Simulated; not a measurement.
# F12Zr2Mn2, PBE +U: a self-consistent calculation at fixed positions

Program: an electronic-structure code (development build), plane waves with its own PAW datasets. The cell is a known structure type with other elements put in, at an estimated volume. It was generated, and needn't be a real material.

## Input

Lengths are in Å, energies in eV and positions fractional. Keys for the starting density, mixing and convergence are left out.

```yaml
crystal:
  lattice:
    - [0.0, 4.11996258, 4.11996258]
    - [8.23992516, 0.0, 8.23992516]
    - [4.11996258, 4.11996258, 0.0]
  atoms:
    - { symbol: F, position: [0.24575, 0.377125, 0.24575] }
    - { symbol: F, position: [0.24575, 0.877125, 0.24575] }
    - { symbol: F, position: [0.24575, 0.377125, 0.75425] }
    - { symbol: F, position: [0.24575, 0.877125, 0.75425] }
    - { symbol: F, position: [0.75425, 0.122875, 0.75425] }
    - { symbol: F, position: [0.75425, 0.622875, 0.75425] }
    - { symbol: F, position: [0.75425, 0.122875, 0.24575] }
    - { symbol: F, position: [0.75425, 0.622875, 0.24575] }
    - { symbol: F, position: [0.24575, 0.122875, 0.75425] }
    - { symbol: F, position: [0.24575, 0.622875, 0.75425] }
    - { symbol: F, position: [0.75425, 0.377125, 0.24575] }
    - { symbol: F, position: [0.75425, 0.877125, 0.24575] }
    - { symbol: Zr, position: [0.0, 0.0, 0.0] }
    - { symbol: Zr, position: [0.0, 0.5, 0.0] }
    - { symbol: Mn, position: [0.5, 0.25, 0.5] }
    - { symbol: Mn, position: [0.5, 0.75, 0.5] }
kpoints:
  mp_grid: { grid: [4, 2, 4], shift: [0.0, 0.5, 0.0] }
magnetization:
  spin_polarized: true
  magnetic_field: -9.99
scf:
  occupations: { method: fermi_dirac, width: 0.0222 }
hamiltonian:
  pseudopotentials: { kind: paw }
  xc: pbe
  hubbard:
    projectors: all-electron-ortho-atomic
    sites: [{ species: Mn, l: d, u_eff: 1.76 }]
total_charge: 2
basis:
  ecutwfc: 420
```

## Result

- Free energy: -25886.8866 eV per cell, -1617.9304 eV per atom (its zero depends on the PAW datasets)
- Energy extrapolated to zero smearing: -25886.8832 eV per cell
- Valence electrons: 136
- k-points at the start of the run: 5
- Spin: collinear
- Total spin moment of the cell: about -8.0 μB

Electrons near each atom are the smooth valence density's integral over a sphere (radii in Å: F 0.96, Zr 1.40, Mn 1.40). The spheres may overlap, only waves up to 11 Å⁻¹ are summed, and the values aren't ionic charges. The spin moments are the program's own, from other spheres that don't overlap.

| Atom | Electrons | Spin moment, μB |
|---|---|---|
| F 1 | 6.69 | 0.02 |
| F 2 | 6.69 | 0.02 |
| F 3 | 6.69 | 0.02 |
| F 4 | 6.69 | 0.02 |
| F 5 | 6.69 | 0.02 |
| F 6 | 6.69 | 0.02 |
| F 7 | 6.69 | 0.02 |
| F 8 | 6.69 | 0.02 |
| F 9 | 6.69 | 0.02 |
| F 10 | 6.69 | 0.02 |
| F 11 | 6.69 | 0.02 |
| F 12 | 6.69 | 0.02 |
| Zr 13 | 10.26 | -0.01 |
| Zr 14 | 10.26 | -0.01 |
| Mn 15 | 13.79 | -3.66 |
| Mn 16 | 13.79 | -3.66 |

Long-wave Fourier components of the smooth valence density, as its integral over the cell times exp(-iG·r), in electrons:

| h k l | d, Å | Re | Im |
|---|---|---|---|
| 0 0 1 | 4.757 | -5.76 | 0.00 |
| 0 2 0 | 4.757 | -5.76 | 0.00 |
| 1 0 0 | 4.757 | -5.76 | 0.00 |
| 1 2 1 | 4.757 | -5.76 | 0.00 |
| 0 2 1 | 4.120 | 62.9 | 0.00 |
| 1 0 1 | 4.120 | 62.9 | 0.00 |
| 1 2 0 | 4.120 | 62.9 | 0.00 |
| 0 2 -1 | 2.913 | 9.50 | 0.00 |
| 1 0 -1 | 2.913 | 9.50 | 0.00 |
| 1 2 2 | 2.913 | 9.50 | 0.00 |
| 1 -2 0 | 2.913 | 9.50 | 0.00 |
| 1 4 1 | 2.913 | 9.50 | 0.00 |
| 2 2 1 | 2.913 | 9.50 | 0.00 |
| 0 2 2 | 2.484 | -9.26 | 0.00 |

This state isn't known to be the ground state.
